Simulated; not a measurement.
# S2CuSc, PBE +U: a self-consistent calculation at fixed positions

Program: an electronic-structure code (development build), plane waves with its own PAW datasets. The cell is a slab in vacuum. It was generated, and needn't be a real material.

## Input

Lengths are in Å, energies in eV and positions fractional. Keys for the starting density, mixing and convergence are left out.

```yaml
crystal:
  lattice:
    - [5.884529, 0.0, 0.0]
    - [0.224147, 3.708945, 0.0]
    - [0.0, 0.0, 19.2880381]
  atoms:
    - { symbol: S, position: [0.792848, 0.077423, 0.55931236], spin: 0.6 }
    - { symbol: S, position: [0.228404, 0.572012, 0.50601035], spin: 0.6 }
    - { symbol: Cu, position: [0.428419, 0.030418, 0.55483984], spin: 2.29 }
    - { symbol: Sc, position: [0.970183, 0.080278, 0.44068764], spin: 0.6 }
kpoints:
  mp_grid: { grid: [3, 5, 1], shift: [0.0, 0.0, 0.0] }
magnetization:
  spin_polarized: true
scf:
  occupations: { method: fermi_dirac }
  lower_state_search: "off"
hamiltonian:
  pseudopotentials: { kind: paw }
  xc: pbe
  hubbard:
    projectors: all-electron-ortho-atomic
    sites: [{ species: Cu, l: d, u_eff: 3.97 }]
efield:
  axis: 3
  dipole_correction: true
  amplitude: -0.201
basis:
  ecutwfc: 420
```

## Result

- Free energy: -10564.8553 eV per cell, -2641.2138 eV per atom (its zero depends on the PAW datasets)
- Valence electrons: 42
- Spin: collinear
- Total spin moment of the cell: about 0.2 μB

Electrons near each atom are the smooth valence density's integral over a sphere (radii in Å: S 1.32, Cu 1.40, Sc 1.40). The spheres may overlap, only waves up to 11 Å⁻¹ are summed, and the values aren't ionic charges. The spin moments are the program's own, from other spheres that don't overlap.

| Atom | Electrons | Spin moment, μB |
|---|---|---|
| S 1 | 5.21 | -0.10 |
| S 2 | 5.26 | -0.04 |
| Cu 3 | 18.52 | -0.03 |
| Sc 4 | 9.35 | 0.13 |

Eigenvalues of the Hubbard occupation matrices (spin up; spin down):

- Cu 3 3d: 0.95 0.96 0.99 0.99 0.99; 0.97 0.97 0.99 0.99 0.99

Long-wave Fourier components of the smooth valence density, as its integral over the cell times exp(-iG·r), in electrons:

| h k l | d, Å | Re | Im |
|---|---|---|---|
| 0 0 1 | 19.288 | -39.2 | 4.93 |
| 0 0 2 | 9.644 | 31.4 | -9.16 |
| 0 0 3 | 6.429 | -20.6 | 12.0 |
| 1 0 0 | 5.874 | -4.93 | -6.02 |
| 1 0 1 | 5.619 | 6.31 | -1.91 |
| 1 0 -1 | 5.619 | 3.20 | 13.9 |
| 1 0 2 | 5.017 | -7.18 | 8.65 |
| 1 0 -2 | 5.017 | -1.17 | -20.3 |
| 0 0 4 | 4.822 | 8.94 | -13.2 |
| 1 0 3 | 4.337 | 7.34 | -13.4 |
| 1 0 -3 | 4.337 | -1.12 | 24.0 |
| 0 0 5 | 3.858 | 1.70 | 12.7 |
| 1 0 4 | 3.727 | -6.61 | 15.8 |
| 1 0 -4 | 3.727 | 3.53 | -24.5 |

This state isn't known to be the ground state.
